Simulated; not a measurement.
# Ir2Li2Sn7Ge, r2SCAN: a self-consistent calculation at fixed positions

Program: an electronic-structure code (development build), plane waves with its own PAW datasets. The cell is a crystal's, with a point defect. It was generated, and needn't be a real material.

## Input

Lengths are in Å, energies in eV and positions fractional. Keys for the starting density, mixing and convergence are left out.

```yaml
crystal:
  lattice:
    - [0.05146, 6.427593, 0.11149]
    - [6.502113, 0.05146, 0.063864]
    - [3.221818, 3.143566, -5.478128]
  atoms:
    - { symbol: Ir, position: [0.208174, 0.29656, 0.531972] }
    - { symbol: Ir, position: [0.781627, 0.713659, 0.511979] }
    - { symbol: Li, position: [0.970274, 0.019825, 0.032407] }
    - { symbol: Li, position: [0.44241, 0.475909, 0.011207] }
    - { symbol: Sn, position: [0.72039, 0.494658, 0.257684] }
    - { symbol: Sn, position: [0.420283, 0.048183, 0.258458] }
    - { symbol: Ge, position: [0.005983, 0.204394, 0.311104] }
    - { symbol: Sn, position: [0.13896, 0.685561, 0.306024] }
    - { symbol: Sn, position: [0.803106, 0.318943, 0.706624] }
    - { symbol: Sn, position: [0.016586, 0.800691, 0.633512] }
    - { symbol: Sn, position: [0.44863, 0.980279, 0.824023] }
    - { symbol: Sn, position: [0.249109, 0.491011, 0.764393] }
kpoints:
  mp_grid: { grid: [3, 3, 3], shift: [0.5, 0.5, 0.0] }
magnetization:
  spin_polarized: false
scf:
  occupations: { method: gaussian, width: 0.0242 }
  lower_state_search: "off"
hamiltonian:
  pseudopotentials: { kind: paw }
  xc: r2scan
basis:
  ecutwfc: 500
```

## Result

- Free energy: -70873.5292 eV per cell, -5906.1274 eV per atom (its zero depends on the PAW datasets)
- Energy extrapolated to zero smearing: -70873.5292 eV per cell
- Valence electrons: 152
- k-points at the start of the run: 14
- Spin: not polarised

Electrons near each atom are the smooth valence density's integral over a sphere (radii in Å: Ir 1.40, Li 1.40, Sn 1.40, Ge 1.40). The spheres may overlap, only waves up to 11 Å⁻¹ are summed, and the values aren't ionic charges.

| Atom | Electrons |
|---|---|
| Ir 1 | 16.33 |
| Ir 2 | 16.82 |
| Li 3 | 2.83 |
| Li 4 | 3.05 |
| Sn 5 | 12.26 |
| Sn 6 | 12.44 |
| Ge 7 | 13.12 |
| Sn 8 | 13.21 |
| Sn 9 | 12.89 |
| Sn 10 | 13.04 |
| Sn 11 | 12.29 |
| Sn 12 | 12.46 |

Long-wave Fourier components of the smooth valence density, as its integral over the cell times exp(-iG·r), in electrons:

| h k l | d, Å | Re | Im |
|---|---|---|---|
| 0 1 0 | 5.660 | -10.5 | -4.11 |
| 1 0 0 | 5.648 | 18.6 | -9.29 |
| 0 1 1 | 5.566 | 8.77 | -7.25 |
| 0 0 1 | 5.562 | -38.2 | -0.41 |
| 1 0 1 | 5.482 | -22.6 | -5.70 |
| 1 1 1 | 4.605 | -1.53 | -4.78 |
| 1 -1 0 | 4.535 | -2.69 | -10.6 |
| 1 1 0 | 3.616 | -18.4 | -4.34 |
| 1 -1 -1 | 3.533 | -7.24 | 6.75 |
| 1 -1 1 | 3.496 | -26.4 | 1.46 |
| 1 1 2 | 3.482 | -7.32 | 5.83 |
| 1 0 -1 | 3.260 | -23.4 | 0.94 |
| 0 2 1 | 3.250 | 8.09 | -0.53 |
| 0 1 -1 | 3.248 | 10.0 | -0.32 |

This state isn't known to be the ground state.
